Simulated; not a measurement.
# PdPtF6, PBE: a self-consistent calculation at fixed positions

Program: an electronic-structure code (development build), plane waves with its own PAW datasets. The cell is strained, with displaced atoms. It was generated, and needn't be a real material.

## Input

Lengths are in Å, energies in eV and positions fractional. Keys for the starting density, mixing and convergence are left out.

```yaml
crystal:
  lattice:
    - [4.951116, -0.020271, -0.153186]
    - [-2.493114, 4.221789, 0.220645]
    - [-0.133394, -2.650212, 4.482379]
  atoms:
    - { symbol: Pd, position: [0.020883, 0.987134, 0.016798] }
    - { symbol: Pt, position: [0.501089, 0.00416, 0.494517] }
    - { symbol: F, position: [0.256221, 0.129712, 0.703092] }
    - { symbol: F, position: [0.56796, 0.839489, 0.737719] }
    - { symbol: F, position: [0.886261, 0.438679, 0.723371] }
    - { symbol: F, position: [0.732707, 0.850926, 0.247447] }
    - { symbol: F, position: [0.425066, 0.166253, 0.25547] }
    - { symbol: F, position: [0.090128, 0.515047, 0.231459] }
kpoints:
  mp_grid: { grid: [5, 5, 4], shift: [0.5, 0.0, 0.5] }
magnetization:
  spin_polarized: false
scf:
  occupations: { method: fermi_dirac }
  lower_state_search: "off"
hamiltonian:
  pseudopotentials: { kind: paw }
  xc: pbe
basis:
  ecutwfc: 420
```

## Result

- Free energy: -24337.3474 eV per cell, -3042.1684 eV per atom (its zero depends on the PAW datasets)
- Energy extrapolated to zero smearing: -24337.2413 eV per cell
- Valence electrons: 78
- k-points at the start of the run: 50
- Spin: not polarised

Electrons near each atom are the smooth valence density's integral over a sphere (radii in Å: Pd 1.40, Pt 1.40, F 0.96). The spheres may overlap, only waves up to 11 Å⁻¹ are summed, and the values aren't ionic charges.

| Atom | Electrons |
|---|---|
| Pd 1 | 17.47 |
| Pt 2 | 18.33 |
| F 3 | 6.77 |
| F 4 | 6.77 |
| F 5 | 6.81 |
| F 6 | 6.77 |
| F 7 | 6.87 |
| F 8 | 6.70 |

Long-wave Fourier components of the smooth valence density, as the integral over the cell of the density times exp(-iG·r), in electrons:

| h k l | d, Å | Re | Im |
|---|---|---|---|
| 0 0 1 | 4.564 | -2.19 | -2.34 |
| 1 -1 0 | 4.184 | -3.30 | -2.61 |
| 1 0 0 | 4.039 | -1.43 | -1.27 |
| 0 1 -1 | 3.944 | -2.36 | 3.82 |
| 0 1 0 | 3.697 | 27.6 | -0.54 |
| 1 0 -1 | 3.643 | 26.3 | 0.13 |
| 1 -1 1 | 3.488 | 24.1 | -2.81 |
| 1 -1 -1 | 2.794 | 19.3 | 1.17 |
| 1 0 1 | 2.642 | 19.4 | -1.82 |
| 0 1 -2 | 2.570 | 18.5 | 2.05 |
| 2 -1 0 | 2.472 | 2.62 | -3.50 |
| 1 -2 1 | 2.443 | 7.25 | -3.53 |
| 1 1 -1 | 2.433 | 1.85 | -0.27 |
| 0 1 1 | 2.370 | 1.27 | 1.69 |

This state isn't known to be the ground state.
